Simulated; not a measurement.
# Os4B8, r2SCAN +U: a self-consistent calculation at fixed positions

Program: an electronic-structure code (development build), plane waves with its own PAW datasets. The cell is a slab in vacuum. It was generated, and needn't be a real material.

## Input

Lengths are in Å, energies in eV and positions fractional. Keys for the starting density, mixing and convergence are left out.

```yaml
crystal:
  lattice:
    - [4.135872, 0.0, 0.0]
    - [0.018779, 5.548645, 0.0]
    - [0.0, 0.0, 14.991368]
  atoms:
    - { symbol: Os, position: [0.155107, 0.391763, 0.078859] }
    - { symbol: Os, position: [0.15475, 0.672318, 0.244561] }
    - { symbol: Os, position: [0.851526, 0.889392, 0.088267] }
    - { symbol: Os, position: [0.844275, 0.13765, 0.242676] }
    - { symbol: B, position: [0.62655, 0.242482, 0.116454] }
    - { symbol: B, position: [0.656259, 0.526207, 0.281156] }
    - { symbol: B, position: [0.64688, 0.512978, 0.054812] }
    - { symbol: B, position: [0.62714, 0.802994, 0.212] }
    - { symbol: B, position: [0.401652, 0.734687, 0.116093] }
    - { symbol: B, position: [0.379075, 0.005179, 0.281557] }
    - { symbol: B, position: [0.351307, 0.035596, 0.051723] }
    - { symbol: B, position: [0.371279, 0.312528, 0.21647] }
kpoints:
  mp_grid: { grid: [4, 3, 1], shift: [0.5, 0.0, 0.0] }
magnetization:
  spin_polarized: false
scf:
  occupations: { method: fermi_dirac }
  lower_state_search: "off"
hamiltonian:
  pseudopotentials: { kind: paw }
  xc: r2scan
  hubbard:
    projectors: all-electron-ortho-atomic
    sites: [{ species: Os, l: d, u_eff: 0.57 }]
basis:
  ecutwfc: 500
```

## Result

- Free energy: -46835.2796 eV per cell, -3902.9400 eV per atom (its zero depends on the PAW datasets)
- Energy extrapolated to zero smearing: -46835.2198 eV per cell
- Valence electrons: 88
- k-points at the start of the run: 6
- Spin: not polarised

Electrons near each atom are the smooth valence density's integral over a sphere (radii in Å: Os 1.40, B 1.15). The spheres may overlap, only waves up to 11 Å⁻¹ are summed, and the values aren't ionic charges.

| Atom | Electrons |
|---|---|
| Os 1 | 15.12 |
| Os 2 | 15.18 |
| Os 3 | 15.18 |
| Os 4 | 15.17 |
| B 5 | 3.38 |
| B 6 | 2.76 |
| B 7 | 3.02 |
| B 8 | 3.59 |
| B 9 | 3.39 |
| B 10 | 2.94 |
| B 11 | 2.85 |
| B 12 | 3.11 |

Eigenvalues of the Hubbard occupation matrices (for one spin):

- Os 1 5d: 0.58 0.61 0.70 0.74 0.76
- Os 2 5d: 0.60 0.61 0.71 0.73 0.74
- Os 3 5d: 0.58 0.61 0.70 0.72 0.77
- Os 4 5d: 0.59 0.60 0.69 0.73 0.77

Long-wave Fourier components of the smooth valence density, as the integral over the cell of the density times exp(-iG·r), in electrons:

| h k l | d, Å | Re | Im |
|---|---|---|---|
| 0 0 1 | 14.991 | 38.1 | -63.8 |
| 0 0 2 | 7.496 | -19.3 | -36.0 |
| 0 1 0 | 5.549 | 2.01 | 1.85 |
| 0 1 1 | 5.204 | 1.99 | -3.09 |
| 0 1 -1 | 5.204 | -2.72 | 2.09 |
| 0 0 3 | 4.997 | -3.82 | -0.29 |
| 0 1 2 | 4.460 | -2.89 | -3.32 |
| 0 1 -2 | 4.460 | -3.41 | -2.14 |
| 1 0 0 | 4.136 | 16.0 | 0.28 |
| 1 0 1 | 3.987 | 8.31 | -12.0 |
| 1 0 -1 | 3.987 | 6.67 | 11.6 |
| 0 0 4 | 3.748 | 12.6 | -19.0 |
| 0 1 3 | 3.713 | -3.45 | 0.95 |
| 0 1 -3 | 3.713 | -0.21 | -3.34 |

This state isn't known to be the ground state.
